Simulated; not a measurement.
# ReGeS4Li2, a composed functional: a self-consistent calculation at fixed positions

Program: an electronic-structure code (development build), plane waves with its own PAW datasets. The cell is a known structure type with other elements put in, at an estimated volume. It was generated, and needn't be a real material.

## Input

Lengths are in Å, energies in eV and positions fractional. Keys for the starting density, mixing and convergence are left out.

```yaml
crystal:
  lattice:
    - [-3.1547953, 3.1547953, 3.75354989]
    - [3.1547953, -3.1547953, 3.75354989]
    - [3.1547953, 3.1547953, -3.75354989]
  atoms:
    - { symbol: Re, position: [0.0, 0.0, 0.0] }
    - { symbol: Ge, position: [0.5, 0.5, 0.0] }
    - { symbol: S, position: [0.4654, 0.4654, 0.606] }
    - { symbol: S, position: [0.5346, 0.1406, 0.0] }
    - { symbol: S, position: [0.8594, 0.8594, 0.394] }
    - { symbol: S, position: [0.1406, 0.5346, 0.0] }
    - { symbol: Li, position: [0.75, 0.25, 0.5] }
    - { symbol: Li, position: [0.25, 0.75, 0.5] }
kpoints:
  mp_grid: { grid: [4, 4, 4], shift: [0.0, 0.0, 0.0] }
magnetization:
  spin_polarized: false
scf:
  occupations: { method: cold, width: 0.0899 }
  lower_state_search: "off"
hamiltonian:
  pseudopotentials: { kind: paw }
  xc: { exchange: r2scan, correlation: pbe }
basis:
  ecutwfc: 500
```

## Result

- Free energy: -19215.2967 eV per cell, -2401.9121 eV per atom (its zero depends on the PAW datasets)
- Energy extrapolated to zero smearing: -19215.2935 eV per cell
- Valence electrons: 59
- k-points at the start of the run: 13
- Spin: not polarised

Electrons near each atom are the smooth valence density's integral over a sphere (radii in Å: Re 1.40, Ge 1.40, S 1.32, Li 1.40). The spheres may overlap, only waves up to 11 Å⁻¹ are summed, and the values aren't ionic charges.

| Atom | Electrons |
|---|---|
| Re 1 | 12.96 |
| Ge 2 | 13.73 |
| S 3 | 5.46 |
| S 4 | 5.46 |
| S 5 | 5.46 |
| S 6 | 5.46 |
| Li 7 | 3.02 |
| Li 8 | 3.02 |

Long-wave Fourier components of the smooth valence density, as its integral over the cell times exp(-iG·r), in electrons:

| h k l | d, Å | Re | Im |
|---|---|---|---|
| 0 1 0 | 4.830 | -3.13 | 0.00 |
| 0 1 -1 | 4.830 | -3.13 | 0.00 |
| 1 0 0 | 4.830 | -3.13 | 0.00 |
| 1 0 -1 | 4.830 | -3.13 | 0.00 |
| 0 0 1 | 4.462 | 19.7 | 0.00 |
| 1 -1 0 | 4.462 | 19.7 | 0.00 |
| 1 1 -1 | 3.753 | 9.92 | 0.00 |
| 1 -1 1 | 3.155 | 13.3 | 0.00 |
| 1 -1 -1 | 3.155 | 13.3 | 0.00 |
| 1 1 0 | 2.872 | 20.4 | 7.85 |
| 0 2 -1 | 2.872 | 20.4 | -7.85 |
| 1 1 -2 | 2.872 | 20.4 | 7.85 |
| 2 0 -1 | 2.872 | 20.4 | -7.85 |
| 0 1 1 | 2.641 | -0.71 | -4.21 |

This state isn't known to be the ground state.
